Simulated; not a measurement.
# Mg2Tm2, r2SCAN: a self-consistent calculation at fixed positions

Program: an electronic-structure code (development build), plane waves with its own PAW datasets. The cell is a known structure type with other elements put in, at an estimated volume. It was generated, and needn't be a real material.

## Input

Lengths are in Å, energies in eV and positions fractional. Keys for the starting density, mixing and convergence are left out.

```yaml
crystal:
  lattice:
    - [6.58037825, 0.0, 0.0]
    - [0.0, 3.29018913, 0.0]
    - [0.0, 0.0, 3.29018913]
  atoms:
    - { symbol: Mg, position: [0.0, 0.0, 0.0], spin: 0.0 }
    - { symbol: Mg, position: [0.5, 0.0, 0.0], spin: 0.0 }
    - { symbol: Tm, position: [0.25, 0.5, 0.5], spin: 2.0 }
    - { symbol: Tm, position: [0.75, 0.5, 0.5], spin: 2.0 }
kpoints:
  mp_grid: { grid: [3, 6, 6], shift: [0.0, 0.5, 0.5] }
magnetization:
  spin_polarized: true
  magnetic_field: 3.12
scf:
  occupations: { method: fermi_dirac, width: 0.1338 }
hamiltonian:
  pseudopotentials: { kind: paw }
  xc: r2scan
basis:
  ecutwfc: 500
```

## Result

- Free energy: -29696.0124 eV per cell, -7424.0031 eV per atom (its zero depends on the PAW datasets)
- Energy extrapolated to zero smearing: -29695.8643 eV per cell
- Valence electrons: 66
- k-points at the start of the run: 54 (the crystal's symmetry wasn't imposed)
- Spin: collinear
- Total spin moment of the cell: about 3.3 μB

Electrons near each atom are the smooth valence density's integral over a sphere (radii in Å: Mg 1.40, Tm 1.40). The spheres may overlap, only waves up to 11 Å⁻¹ are summed, and the values aren't ionic charges. The spin moments are the program's own, from other spheres that don't overlap.

| Atom | Electrons | Spin moment, μB |
|---|---|---|
| Mg 1 | 9.40 | -0.02 |
| Mg 2 | 9.40 | -0.02 |
| Tm 3 | 21.12 | 1.69 |
| Tm 4 | 21.12 | 1.69 |

Long-wave Fourier components of the smooth valence density, as its integral over the cell times exp(-iG·r), in electrons:

| h k l | d, Å | Re | Im |
|---|---|---|---|
| 0 0 1 | 3.290 | -18.1 | 0.00 |
| 0 1 0 | 3.290 | -18.1 | 0.00 |
| 2 0 0 | 3.290 | -18.1 | 0.00 |
| 0 1 1 | 2.326 | 38.8 | 0.00 |
| 0 1 -1 | 2.326 | 38.8 | 0.00 |
| 2 0 1 | 2.326 | 38.8 | 0.00 |
| 2 0 -1 | 2.326 | 38.8 | 0.00 |
| 2 1 0 | 2.326 | 38.8 | 0.00 |
| 2 -1 0 | 2.326 | 38.8 | 0.00 |
| 2 1 1 | 1.900 | -10.9 | 0.00 |
| 2 1 -1 | 1.900 | -10.9 | 0.00 |
| 2 -1 1 | 1.900 | -10.9 | 0.00 |
| 2 -1 -1 | 1.900 | -10.9 | 0.00 |
| 0 0 2 | 1.645 | 28.5 | 0.00 |

This state isn't known to be the ground state. An open f shell has many self-consistent states, and a run often ends in a higher one.
